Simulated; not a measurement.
# AlLi2, PBE0: a self-consistent calculation at fixed positions

Program: an electronic-structure code (development build), plane waves with its own PAW datasets. The cell is a crystal's, with a point defect. It was generated, and needn't be a real material.

## Input

Lengths are in Å, energies in eV and positions fractional. Keys for the starting density, mixing and convergence are left out.

```yaml
crystal:
  lattice:
    - [0.076202, 2.893782, 3.086742]
    - [3.018876, -0.019971, 3.182914]
    - [3.068788, 3.039867, -0.069883]
  atoms:
    - { symbol: Al, position: [0.017801, 0.004173, 0.997321] }
    - { symbol: Li, position: [0.523091, 0.496326, 0.487304] }
    - { symbol: Li, position: [0.216064, 0.273949, 0.269184] }
kpoints:
  mp_grid: { grid: [3, 3, 3], shift: [0, 0, 0] }
magnetization:
  spin_polarized: false
scf:
  occupations: { method: fermi_dirac }
hamiltonian:
  pseudopotentials: { kind: paw }
  xc: pbe0
basis:
  ecutwfc: 420
```

## Result

The hybrid ran on the mesh above. Its free energy and density were then corrected to a 5×5×5 mesh, by adding the change that a PBE run showed between the two meshes.

- Free energy: -946.5881 eV per cell, -315.5294 eV per atom (its zero depends on the PAW datasets)
- Valence electrons: 9
- k-points at the start of the run: 14
- Spin: not polarised

Electrons near each atom are the smooth valence density's integral over a sphere (radii in Å: Al 1.40, Li 1.40). The spheres may overlap, only waves up to 11 Å⁻¹ are summed, and the values aren't ionic charges.

| Atom | Electrons |
|---|---|
| Al 1 | 1.79 |
| Li 2 | 2.63 |
| Li 3 | 2.87 |

Long-wave Fourier components of the smooth valence density, as its integral over the cell times exp(-iG·r), in electrons:

| h k l | d, Å | Re | Im |
|---|---|---|---|
| 0 0 1 | 3.622 | -1.37 | -2.14 |
| 0 1 0 | 3.537 | -1.49 | -2.02 |
| 1 1 1 | 3.515 | -1.07 | 1.94 |
| 1 0 0 | 3.395 | -0.78 | -1.69 |
| 1 1 0 | 3.166 | 0.51 | -0.42 |
| 0 1 1 | 3.004 | 0.43 | 0.67 |
| 1 0 1 | 2.972 | 0.32 | -0.32 |
| 0 1 -1 | 2.228 | 3.03 | -0.13 |
| 1 2 1 | 2.190 | 3.01 | -0.34 |
| 1 0 -1 | 2.168 | 2.93 | 0.16 |
| 1 1 2 | 2.159 | 2.99 | -0.21 |
| 2 1 1 | 2.110 | 2.96 | -0.04 |
| 1 -1 0 | 2.069 | 2.85 | 0.29 |
| 1 1 -1 | 1.921 | -1.28 | -1.10 |

This state isn't known to be the ground state.
